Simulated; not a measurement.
# KO2Pr, PBE: a self-consistent calculation at fixed positions

Program: an electronic-structure code (development build), plane waves with its own PAW datasets. The cell is a slab in vacuum. It was generated, and needn't be a real material.

## Input

Lengths are in Å, energies in eV and positions fractional. Keys for the starting density, mixing and convergence are left out.

```yaml
crystal:
  lattice:
    - [6.704828, 0.0, 0.0]
    - [-1.067131, -3.496023, 0.0]
    - [0.0, 0.0, 11.081501]
  atoms:
    - { symbol: K, position: [0.91963, 0.241724, 0.176455] }
    - { symbol: O, position: [0.618769, 0.587689, 0.231266] }
    - { symbol: O, position: [0.299301, 0.97016, 0.096618] }
    - { symbol: Pr, position: [0.48298, 0.586127, 0.036567] }
kpoints:
  mp_grid: { grid: [3, 5, 1], shift: [0.0, 0.0, 0.0] }
magnetization:
  spin_polarized: false
scf:
  occupations: { method: fermi_dirac }
  lower_state_search: "off"
hamiltonian:
  pseudopotentials: { kind: paw }
  xc: pbe
basis:
  ecutwfc: 420
```

## Result

- Free energy: -9607.6818 eV per cell, -2401.9204 eV per atom (its zero depends on the PAW datasets)
- Energy extrapolated to zero smearing: -9607.4741 eV per cell
- Valence electrons: 34
- k-points at the start of the run: 8
- Spin: not polarised

Electrons near each atom are the smooth valence density's integral over a sphere (radii in Å: K 1.40, O 0.95, Pr 1.40). The spheres may overlap, only waves up to 11 Å⁻¹ are summed, and the values aren't ionic charges.

| Atom | Electrons |
|---|---|
| K 1 | 7.84 |
| O 2 | 5.42 |
| O 3 | 5.55 |
| Pr 4 | 10.52 |

Long-wave Fourier components of the smooth valence density, as the integral over the cell of the density times exp(-iG·r), in electrons:

| h k l | d, Å | Re | Im |
|---|---|---|---|
| 0 0 1 | 11.082 | 20.9 | -19.8 |
| 1 0 0 | 6.413 | -9.87 | 1.01 |
| 1 0 1 | 5.550 | -4.68 | -1.60 |
| 1 0 -1 | 5.550 | -12.1 | -5.41 |
| 0 0 2 | 5.541 | 0.69 | -16.9 |
| 1 0 2 | 4.193 | -9.08 | -6.52 |
| 1 0 -2 | 4.193 | -5.49 | -9.54 |
| 0 0 3 | 3.694 | -3.28 | -3.71 |
| 1 -1 0 | 3.534 | 5.39 | 3.82 |
| 0 1 0 | 3.496 | -4.76 | 1.33 |
| 1 -1 1 | 3.366 | 4.54 | -0.10 |
| 1 -1 -1 | 3.366 | 0.59 | 4.77 |
| 0 1 1 | 3.334 | -2.87 | 4.18 |
| 0 1 -1 | 3.334 | -0.65 | -0.56 |

This state isn't known to be the ground state. Spin polarisation was switched off, and a magnetic state may lie much lower.
